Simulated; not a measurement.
# K2CuBrF2, HSE06: a self-consistent calculation at fixed positions

Program: an electronic-structure code (development build), plane waves with its own PAW datasets. The cell is a known structure type with other elements put in, at an estimated volume. It was generated, and needn't be a real material.

## Input

Lengths are in Å, energies in eV and positions fractional. Keys for the starting density, mixing and convergence are left out.

```yaml
crystal:
  lattice:
    - [4.305922, 0.0, 0.0]
    - [-2.152961, 1.243014, 9.862743]
    - [2.152961, -3.729043, 0.0]
  atoms:
    - { symbol: K, position: [0.7475, 0.2425, 0.7475] }
    - { symbol: K, position: [0.2525, 0.7575, 0.2525] }
    - { symbol: Cu, position: [0.5, 0.5, 0.5] }
    - { symbol: Br, position: [0.0, 0.0, 0.0] }
    - { symbol: F, position: [0.439, 0.317, 0.439] }
    - { symbol: F, position: [0.561, 0.683, 0.561] }
kpoints:
  mp_grid: { grid: [3, 1, 3], shift: [0, 0, 0] }
magnetization:
  spin_polarized: false
scf:
  occupations: { method: fermi_dirac }
hamiltonian:
  pseudopotentials: { kind: paw }
  xc: hse06
basis:
  ecutwfc: 420
```

## Result

The hybrid ran on the mesh above. Its free energy and density were then corrected to a 5×2×5 mesh, by adding the change that a PBE run showed between the two meshes.

- Free energy: -14108.3790 eV per cell, -2351.3965 eV per atom (its zero depends on the PAW datasets)
- Valence electrons: 58
- k-points at the start of the run: 4
- Spin: not polarised

Electrons near each atom are the smooth valence density's integral over a sphere (radii in Å: K 1.40, Cu 1.40, Br 1.40, F 0.96). The spheres may overlap, only waves up to 11 Å⁻¹ are summed, and the values aren't ionic charges.

| Atom | Electrons |
|---|---|
| K 1 | 7.83 |
| K 2 | 7.83 |
| Cu 3 | 19.02 |
| Br 4 | 6.10 |
| F 5 | 6.75 |
| F 6 | 6.75 |

Long-wave Fourier components of the smooth valence density, as its integral over the cell times exp(-iG·r), in electrons:

| h k l | d, Å | Re | Im |
|---|---|---|---|
| 0 1 0 | 9.863 | -16.5 | 0.00 |
| 0 2 0 | 4.931 | -0.27 | 0.00 |
| 0 0 1 | 3.700 | -23.2 | 0.00 |
| 1 0 0 | 3.700 | -23.2 | 0.00 |
| 1 -1 1 | 3.700 | -23.2 | 0.00 |
| 0 1 -1 | 3.616 | 16.5 | 0.00 |
| 1 0 1 | 3.616 | 16.5 | 0.00 |
| 1 -1 0 | 3.616 | 16.5 | 0.00 |
| 0 1 1 | 3.330 | 30.2 | 0.00 |
| 1 1 0 | 3.330 | 30.2 | 0.00 |
| 1 -2 1 | 3.330 | 30.2 | 0.00 |
| 0 3 0 | 3.288 | -2.15 | 0.00 |
| 0 2 -1 | 3.155 | -8.65 | 0.00 |
| 1 1 1 | 3.155 | -8.65 | 0.00 |

This state isn't known to be the ground state.
